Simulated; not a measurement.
# PbAuHo, PBE: a self-consistent calculation at fixed positions

Program: an electronic-structure code (development build), plane waves with its own PAW datasets. The cell is strained, with displaced atoms. It was generated, and needn't be a real material.

## Input

Lengths are in Å, energies in eV and positions fractional. Keys for the starting density, mixing and convergence are left out.

```yaml
crystal:
  lattice:
    - [0.011792, 3.323832, 3.299972]
    - [3.306634, 0.012203, 3.29956]
    - [3.314011, 3.330797, 0.004826]
  atoms:
    - { symbol: Pb, position: [0.011044, 0.973361, 0.966798] }
    - { symbol: Au, position: [0.248195, 0.243652, 0.261804] }
    - { symbol: Ho, position: [0.507606, 0.484623, 0.498291] }
kpoints:
  mp_grid: { grid: [5, 5, 5], shift: [0.5, 0.0, 0.5] }
magnetization:
  spin_polarized: false
scf:
  occupations: { method: fermi_dirac }
  lower_state_search: "off"
hamiltonian:
  pseudopotentials: { kind: paw }
  xc: pbe
basis:
  ecutwfc: 420
```

## Result

- Free energy: -36374.0939 eV per cell, -12124.6980 eV per atom (its zero depends on the PAW datasets)
- Energy extrapolated to zero smearing: -36373.7346 eV per cell
- Valence electrons: 54
- k-points at the start of the run: 63
- Spin: not polarised

Electrons near each atom are the smooth valence density's integral over a sphere (radii in Å: Pb 1.40, Au 1.40, Ho 1.40). The spheres may overlap, only waves up to 11 Å⁻¹ are summed, and the values aren't ionic charges.

| Atom | Electrons |
|---|---|
| Pb 1 | 12.23 |
| Au 2 | 18.10 |
| Ho 3 | 19.05 |

Long-wave Fourier components of the smooth valence density, as its integral over the cell times exp(-iG·r), in electrons:

| h k l | d, Å | Re | Im |
|---|---|---|---|
| 1 1 1 | 3.830 | -6.42 | 15.9 |
| 0 0 1 | 3.823 | -7.57 | -12.2 |
| 1 0 0 | 3.812 | -6.17 | -13.9 |
| 0 1 0 | 3.812 | -5.84 | -13.9 |
| 1 0 1 | 3.321 | 9.97 | 1.40 |
| 0 1 1 | 3.304 | 9.35 | 5.00 |
| 1 1 0 | 3.297 | 9.95 | 0.86 |
| 1 1 2 | 2.349 | 24.8 | 2.61 |
| 2 1 1 | 2.342 | 25.3 | 1.31 |
| 0 1 -1 | 2.338 | 25.3 | 1.75 |
| 1 -1 0 | 2.336 | 25.1 | -3.12 |
| 1 2 1 | 2.336 | 24.7 | 4.36 |
| 1 0 -1 | 2.333 | 25.1 | -1.37 |
| 2 1 2 | 2.005 | -6.23 | -5.30 |

This state isn't known to be the ground state.
